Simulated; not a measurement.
# BaTiO3, a composed functional: a self-consistent calculation at fixed positions

Program: an electronic-structure code (development build), plane waves with its own PAW datasets. The cell matches entry 9014273 of the Crystallography Open Database, at 1.008 times its volume per atom.

## Input

Lengths are in Å, energies in eV and positions fractional. Keys for the starting density, mixing and convergence are left out.

```yaml
crystal:
  lattice:
    - [3.99724257, 0.0, 0.0]
    - [0.0, 3.99724257, 0.0]
    - [0.0, 0.0, 4.03735539]
  atoms:
    - { symbol: Ba, position: [0.0, 0.0, 0.0] }
    - { symbol: Ti, position: [0.5, 0.5, 0.265], spin: 1.0 }
    - { symbol: O, position: [0.5, 0.5, 0.977] }
    - { symbol: O, position: [0.5, 0.0, 0.236] }
    - { symbol: O, position: [0.0, 0.5, 0.236] }
kpoints:
  mp_grid: { grid: [3, 3, 3], shift: [0, 0, 0] }
magnetization:
  spin_polarized: true
scf:
  occupations: { method: fermi_dirac }
hamiltonian:
  pseudopotentials: { kind: paw }
  xc:
    exchange: pbe
    correlation: pbe
    exx: [{ coeff: 0.392, omega: 0.632 }, { coeff: 0.056 }]
basis:
  ecutwfc: 420
```

## Result

The hybrid ran on the mesh above. Its free energy and density were then corrected to a 5×5×5 mesh, by adding the change that a PBE run showed between the two meshes.

- Free energy: -10148.2390 eV per cell, -2029.6478 eV per atom (its zero depends on the PAW datasets)
- Valence electrons: 40
- k-points at the start of the run: 6
- Spin: collinear, with every site's spin moment under 0.01 μB

Electrons near each atom are the smooth valence density's integral over a sphere (radii in Å: Ba 1.40, Ti 1.40, O 0.95). The spheres may overlap, only waves up to 11 Å⁻¹ are summed, and the values aren't ionic charges.

| Atom | Electrons |
|---|---|
| Ba 1 | 7.94 |
| Ti 2 | 15.38 |
| O 3 | 7.35 |
| O 4 | 5.93 |
| O 5 | 5.93 |

Long-wave Fourier components of the smooth valence density, as its integral over the cell times exp(-iG·r), in electrons:

| h k l | d, Å | Re | Im |
|---|---|---|---|
| 0 0 1 | 4.037 | 10.5 | -18.6 |
| 0 1 0 | 3.997 | -8.48 | 0.00 |
| 1 0 0 | 3.997 | -8.48 | 0.00 |
| 0 1 1 | 2.841 | -0.39 | 6.49 |
| 0 1 -1 | 2.841 | -0.39 | -6.49 |
| 1 0 1 | 2.841 | -0.39 | 6.49 |
| 1 0 -1 | 2.841 | -0.39 | -6.49 |
| 1 1 0 | 2.826 | 5.59 | 0.00 |
| 1 -1 0 | 2.826 | 5.59 | 0.00 |
| 1 1 1 | 2.316 | 4.21 | 2.11 |
| 1 1 -1 | 2.316 | 4.21 | -2.11 |
| 1 -1 1 | 2.316 | 4.21 | 2.11 |
| 1 -1 -1 | 2.316 | 4.21 | -2.11 |
| 0 0 2 | 2.019 | -6.87 | 0.95 |

This state isn't known to be the ground state.
